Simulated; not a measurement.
# CuC2N2S2, r2SCAN +U: a self-consistent calculation at fixed positions

Program: an electronic-structure code (development build), plane waves with its own PAW datasets. The cell is strained, with displaced atoms. It was generated, and needn't be a real material.

## Input

Lengths are in Å, energies in eV and positions fractional. Keys for the starting density, mixing and convergence are left out.

```yaml
crystal:
  lattice:
    - [3.947909, 0.044962, 0.003116]
    - [1.733626, 5.290388, -0.039571]
    - [0.542921, 1.082134, 5.839815]
  atoms:
    - { symbol: Cu, position: [0.990241, 0.999296, 0.999809], spin: 1.0 }
    - { symbol: C, position: [0.229828, 0.513766, 0.796313] }
    - { symbol: C, position: [0.77642, 0.491499, 0.201143] }
    - { symbol: "N", position: [0.836737, 0.287272, 0.151844] }
    - { symbol: "N", position: [0.160738, 0.713991, 0.837829] }
    - { symbol: S, position: [0.325115, 0.217021, 0.723486] }
    - { symbol: S, position: [0.670755, 0.766514, 0.289563] }
kpoints:
  mp_grid: { grid: [5, 4, 3], shift: [0.0, 0.0, 0.0] }
magnetization:
  spin_polarized: true
scf:
  occupations: { method: tetrahedron }
hamiltonian:
  pseudopotentials: { kind: paw }
  xc: r2scan
  hubbard:
    projectors: all-electron-ortho-atomic
    sites: [{ species: Cu, l: d, u_eff: 1.84 }]
basis:
  ecutwfc: 500
```

## Result

- Free energy: -9713.6144 eV per cell, -1387.6592 eV per atom (its zero depends on the PAW datasets)
- Valence electrons: 49
- k-points at the start of the run: 31
- Spin: collinear
- Total spin moment of the cell: about 1.0 μB

Electrons near each atom are the smooth valence density's integral over a sphere (radii in Å: Cu 1.40, C 1.06, N 1.02, S 1.32). The spheres may overlap, only waves up to 11 Å⁻¹ are summed, and the values aren't ionic charges. The spin moments are the program's own, from other spheres that don't overlap.

| Atom | Electrons | Spin moment, μB |
|---|---|---|
| Cu 1 | 18.76 | 0.55 |
| C 2 | 4.90 | 0.00 |
| C 3 | 4.84 | -0.01 |
| N 4 | 5.38 | 0.05 |
| N 5 | 5.48 | 0.04 |
| S 6 | 5.54 | 0.06 |
| S 7 | 5.66 | 0.04 |

Eigenvalues of the Hubbard occupation matrices (spin up; spin down):

- Cu 1 3d: 0.98 0.99 0.99 0.99 1.00; 0.51 0.98 0.99 0.99 1.00

Long-wave Fourier components of the smooth valence density, as the integral over the cell of the density times exp(-iG·r), in electrons:

| h k l | d, Å | Re | Im |
|---|---|---|---|
| 0 0 1 | 5.848 | 22.4 | 0.26 |
| 0 1 0 | 5.191 | 10.0 | 0.23 |
| 0 1 1 | 4.267 | 13.9 | -0.02 |
| 1 0 0 | 3.736 | 17.4 | 0.95 |
| 1 1 0 | 3.611 | 14.2 | 0.65 |
| 0 1 -1 | 3.585 | 13.0 | -0.73 |
| 1 1 1 | 3.308 | 8.09 | 1.07 |
| 1 0 1 | 3.197 | 31.8 | 1.02 |
| 1 0 -1 | 3.101 | 3.42 | 0.82 |
| 0 0 2 | 2.924 | 3.77 | 0.19 |
| 1 1 -1 | 2.881 | 26.9 | 0.80 |
| 0 1 2 | 2.760 | 9.64 | -0.18 |
| 1 -1 0 | 2.664 | 10.4 | 0.58 |
| 0 2 0 | 2.595 | 7.90 | -0.41 |

This state isn't known to be the ground state.
